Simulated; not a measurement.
# KBr, a composed functional: a self-consistent calculation at fixed positions

Program: an electronic-structure code (development build), plane waves with its own PAW datasets. The cell matches entry 9009734 of the Crystallography Open Database, at 0.974 times its volume per atom.

## Input

Lengths are in Å, energies in eV and positions fractional. Keys for the starting density, mixing and convergence are left out.

```yaml
crystal:
  lattice:
    - [0.0, 3.26333378, 3.26333378]
    - [3.26333378, 0.0, 3.26333378]
    - [3.26333378, 3.26333378, 0.0]
  atoms:
    - { symbol: K, position: [0.0, 0.0, 0.0] }
    - { symbol: Br, position: [0.5, 0.5, 0.5] }
kpoints:
  mp_grid: { grid: [5, 5, 5], shift: [0.0, 0.0, 0.0] }
magnetization:
  spin_polarized: false
scf:
  occupations: { method: gaussian, width: 0.0148 }
  lower_state_search: "off"
hamiltonian:
  pseudopotentials: { kind: paw }
  xc: { exchange: { b88: 0.81, pbe: 0.19 }, correlation: pbe }
basis:
  ecutwfc: 420
```

## Result

- Free energy: -4337.5811 eV per cell, -2168.7905 eV per atom (its zero depends on the PAW datasets)
- Energy extrapolated to zero smearing: -4337.5811 eV per cell
- Valence electrons: 16
- k-points at the start of the run: 10
- Spin: not polarised

Electrons near each atom are the smooth valence density's integral over a sphere (radii in Å: K 1.40, Br 1.40). The spheres may overlap, only waves up to 11 Å⁻¹ are summed, and the values aren't ionic charges.

| Atom | Electrons |
|---|---|
| K 1 | 7.84 |
| Br 2 | 6.12 |

Long-wave Fourier components of the smooth valence density, as its integral over the cell times exp(-iG·r), in electrons:

| h k l | d, Å | Re | Im |
|---|---|---|---|
| 0 1 0 | 3.768 | 1.90 | 0.00 |
| 1 0 0 | 3.768 | 1.90 | 0.00 |
| 0 0 1 | 3.768 | 1.90 | 0.00 |
| 1 1 1 | 3.768 | 1.90 | 0.00 |
| 0 1 1 | 3.263 | 8.81 | 0.00 |
| 1 0 1 | 3.263 | 8.81 | 0.00 |
| 1 1 0 | 3.263 | 8.81 | 0.00 |
| 0 1 -1 | 2.308 | 5.17 | 0.00 |
| 1 0 -1 | 2.308 | 5.17 | 0.00 |
| 1 2 1 | 2.308 | 5.17 | 0.00 |
| 1 -1 0 | 2.308 | 5.17 | 0.00 |
| 2 1 1 | 2.308 | 5.17 | 0.00 |
| 1 1 2 | 2.308 | 5.17 | 0.00 |
| 0 1 2 | 1.968 | 2.21 | 0.00 |

This state isn't known to be the ground state.
